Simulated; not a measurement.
# MnBiF3, PBE: a self-consistent calculation at fixed positions

Program: an electronic-structure code (development build), plane waves with its own PAW datasets. The cell is a known structure type with other elements put in, at an estimated volume. It was generated, and needn't be a real material.

## Input

Lengths are in Å, energies in eV and positions fractional. Keys for the starting density, mixing and convergence are left out.

```yaml
crystal:
  lattice:
    - [4.232859, 0.0, 0.0]
    - [0.0, 4.232859, 0.0]
    - [0.0, 0.0, 4.232859]
  atoms:
    - { symbol: Mn, position: [0.0, 0.0, 0.0] }
    - { symbol: Bi, position: [0.5, 0.5, 0.5] }
    - { symbol: F, position: [0.0, 0.5, 0.5] }
    - { symbol: F, position: [0.5, 0.0, 0.5] }
    - { symbol: F, position: [0.5, 0.5, 0.0] }
kpoints:
  mp_grid: { grid: [4, 4, 4], shift: [0.0, 0.0, 0.0] }
magnetization:
  spin_polarized: false
scf:
  occupations: { method: fermi_dirac }
  lower_state_search: "off"
hamiltonian:
  pseudopotentials: { kind: paw }
  xc: pbe
basis:
  ecutwfc: 420
```

## Result

- Free energy: -18712.5219 eV per cell, -3742.5044 eV per atom (its zero depends on the PAW datasets)
- Energy extrapolated to zero smearing: -18712.2525 eV per cell
- Valence electrons: 51
- k-points at the start of the run: 10
- Spin: not polarised

Electrons near each atom are the smooth valence density's integral over a sphere (radii in Å: Mn 1.40, Bi 1.40, F 0.96). The spheres may overlap, only waves up to 11 Å⁻¹ are summed, and the values aren't ionic charges.

| Atom | Electrons |
|---|---|
| Mn 1 | 13.83 |
| Bi 2 | 13.06 |
| F 3 | 6.77 |
| F 4 | 6.77 |
| F 5 | 6.77 |

Long-wave Fourier components of the smooth valence density, as its integral over the cell times exp(-iG·r), in electrons:

| h k l | d, Å | Re | Im |
|---|---|---|---|
| 0 0 1 | 4.233 | -4.30 | 0.00 |
| 0 1 0 | 4.233 | -4.30 | 0.00 |
| 1 0 0 | 4.233 | -4.30 | 0.00 |
| 0 1 1 | 2.993 | 12.8 | 0.00 |
| 0 1 -1 | 2.993 | 12.8 | 0.00 |
| 1 0 1 | 2.993 | 12.8 | 0.00 |
| 1 0 -1 | 2.993 | 12.8 | 0.00 |
| 1 1 0 | 2.993 | 12.8 | 0.00 |
| 1 -1 0 | 2.993 | 12.8 | 0.00 |
| 1 1 1 | 2.444 | 17.3 | 0.00 |
| 1 1 -1 | 2.444 | 17.3 | 0.00 |
| 1 -1 1 | 2.444 | 17.3 | 0.00 |
| 1 -1 -1 | 2.444 | 17.3 | 0.00 |
| 0 0 2 | 2.116 | 25.9 | 0.00 |

This state isn't known to be the ground state.
